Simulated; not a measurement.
# Ho4Ge8Ir4, RPBE: a self-consistent calculation at fixed positions

Program: an electronic-structure code (development build), plane waves with its own PAW datasets. The cell matches entry 1526087 of the Crystallography Open Database, at 1.046 times its volume per atom.

## Input

Lengths are in Å, energies in eV and positions fractional. Keys for the starting density, mixing and convergence are left out.

```yaml
crystal:
  lattice:
    - [-2.1516855, 8.10383626, 4.47185203]
    - [2.1516855, -8.10383626, 4.47185203]
    - [2.1516855, 8.10383626, -4.47185203]
  atoms:
    - { symbol: Ho, position: [0.2543, 0.2543, 0.0] }
    - { symbol: Ho, position: [0.7457, 0.7457, 0.0] }
    - { symbol: Ge, position: [0.0866, 0.5, 0.5866] }
    - { symbol: Ge, position: [0.9134, 0.5, 0.4134] }
    - { symbol: Ge, position: [0.5768, 0.0, 0.5768] }
    - { symbol: Ge, position: [0.4232, 0.0, 0.4232] }
    - { symbol: Ho, position: [0.7176, 0.5, 0.2176] }
    - { symbol: Ho, position: [0.2824, 0.5, 0.7824] }
    - { symbol: Ge, position: [0.6371, 0.843, 0.7941] }
    - { symbol: Ge, position: [0.0489, 0.843, 0.2059] }
    - { symbol: Ge, position: [0.3629, 0.157, 0.2059] }
    - { symbol: Ge, position: [0.9511, 0.157, 0.7941] }
    - { symbol: Ir, position: [0.3761, 0.7315, 0.6446] }
    - { symbol: Ir, position: [0.0869, 0.7315, 0.3554] }
    - { symbol: Ir, position: [0.6239, 0.2685, 0.3554] }
    - { symbol: Ir, position: [0.9131, 0.2685, 0.6446] }
kpoints:
  mp_grid: { grid: [3, 5, 4], shift: [0.0, 0.0, 0.0] }
magnetization:
  spin_polarized: false
scf:
  occupations: { method: fermi_dirac, width: 0.1481 }
  lower_state_search: "off"
hamiltonian:
  pseudopotentials: { kind: paw }
  xc: rpbe
basis:
  ecutwfc: 420
```

## Result

- Free energy: -127525.7015 eV per cell, -7970.3563 eV per atom (its zero depends on the PAW datasets)
- Energy extrapolated to zero smearing: -127523.4103 eV per cell
- Valence electrons: 264
- k-points at the start of the run: 31
- Spin: not polarised

Electrons near each atom are the smooth valence density's integral over a sphere (radii in Å: Ho 1.40, Ge 1.40, Ir 1.40). The spheres may overlap, only waves up to 11 Å⁻¹ are summed, and the values aren't ionic charges.

| Atom | Electrons |
|---|---|
| Ho 1 | 18.85 |
| Ho 2 | 18.85 |
| Ge 3 | 13.40 |
| Ge 4 | 13.40 |
| Ge 5 | 13.02 |
| Ge 6 | 13.02 |
| Ho 7 | 19.08 |
| Ho 8 | 19.08 |
| Ge 9 | 13.28 |
| Ge 10 | 13.28 |
| Ge 11 | 13.28 |
| Ge 12 | 13.28 |
| Ir 13 | 16.27 |
| Ir 14 | 16.27 |
| Ir 15 | 16.27 |
| Ir 16 | 16.27 |

Long-wave Fourier components of the smooth valence density, as its integral over the cell times exp(-iG·r), in electrons:

| h k l | d, Å | Re | Im |
|---|---|---|---|
| 1 -1 1 | 8.104 | -29.8 | 0.00 |
| 0 1 -1 | 7.831 | 2.64 | 0.00 |
| 1 0 0 | 7.831 | 2.64 | 0.00 |
| 1 -2 2 | 4.624 | -10.6 | 0.00 |
| 2 -1 1 | 4.624 | -10.6 | 0.00 |
| 1 1 -1 | 4.472 | -23.3 | 0.00 |
| 0 0 1 | 4.159 | -19.5 | 0.00 |
| 1 -1 0 | 4.159 | -19.5 | 0.00 |
| 2 -2 2 | 4.052 | 9.22 | 0.00 |
| 0 2 -2 | 3.915 | -11.7 | 0.00 |
| 2 0 0 | 3.915 | -11.7 | 0.00 |
| 0 1 0 | 3.878 | -13.9 | 0.00 |
| 1 0 -1 | 3.878 | -13.9 | 0.00 |
| 0 1 -2 | 3.498 | 10.5 | 0.00 |

This state isn't known to be the ground state.
